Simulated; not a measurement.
# CeCuGa3, r2SCAN0: a self-consistent calculation at fixed positions

Program: an electronic-structure code (development build), plane waves with its own PAW datasets. The cell matches entry 4344612 of the Crystallography Open Database, at 0.987 times its volume per atom.

## Input

Lengths are in Å, energies in eV and positions fractional. Keys for the starting density, mixing and convergence are left out.

```yaml
crystal:
  lattice:
    - [0.0, 4.23038, 0.0]
    - [4.23038, 0.0, 0.0]
    - [2.11519, 2.11519, -5.196098]
  atoms:
    - { symbol: Ce, position: [0.1365, 0.1365, 0.727] }
    - { symbol: Cu, position: [0.5221, 0.5221, 0.9558] }
    - { symbol: Ga, position: [0.8858, 0.3858, 0.2284] }
    - { symbol: Ga, position: [0.3858, 0.8858, 0.2284] }
    - { symbol: Ga, position: [0.7504, 0.7504, 0.4992] }
kpoints:
  mp_grid: { grid: [3, 3, 2], shift: [0, 0, 0] }
magnetization:
  spin_polarized: false
scf:
  occupations: { method: fermi_dirac, width: 0.0677 }
hamiltonian:
  pseudopotentials: { kind: paw }
  xc: r2scan0
basis:
  ecutwfc: 500
```

## Result

The hybrid ran on the mesh above. Its free energy and density were then corrected to a 5×5×4 mesh, by adding the change that an r2SCAN run showed between the two meshes.

- Free energy: -24586.9163 eV per cell, -4917.3833 eV per atom (its zero depends on the PAW datasets)
- Valence electrons: 70
- k-points at the start of the run: 8
- Spin: not polarised

Electrons near each atom are the smooth valence density's integral over a sphere (radii in Å: Ce 1.40, Cu 1.40, Ga 1.40). The spheres may overlap, only waves up to 11 Å⁻¹ are summed, and the values aren't ionic charges.

| Atom | Electrons |
|---|---|
| Ce 1 | 9.13 |
| Cu 2 | 18.84 |
| Ga 3 | 12.19 |
| Ga 4 | 12.19 |
| Ga 5 | 12.41 |

Long-wave Fourier components of the smooth valence density, as its integral over the cell times exp(-iG·r), in electrons:

| h k l | d, Å | Re | Im |
|---|---|---|---|
| 0 0 1 | 5.196 | 7.19 | -9.42 |
| 0 1 0 | 3.918 | -11.8 | 7.69 |
| 0 1 1 | 3.918 | -11.8 | -7.69 |
| 1 0 0 | 3.918 | -11.8 | 7.69 |
| 1 0 1 | 3.918 | -11.8 | -7.69 |
| 1 1 1 | 2.991 | 9.84 | 0.00 |
| 1 -1 0 | 2.991 | 9.83 | 0.00 |
| 0 1 2 | 2.680 | -15.7 | 4.80 |
| 0 1 -1 | 2.680 | -15.7 | -4.82 |
| 1 0 2 | 2.680 | -15.7 | 4.80 |
| 1 0 -1 | 2.680 | -15.7 | -4.82 |
| 0 0 2 | 2.598 | 0.76 | 1.89 |
| 1 1 0 | 2.592 | 1.97 | -23.5 |
| 1 1 2 | 2.592 | 1.97 | 23.4 |

This state isn't known to be the ground state.
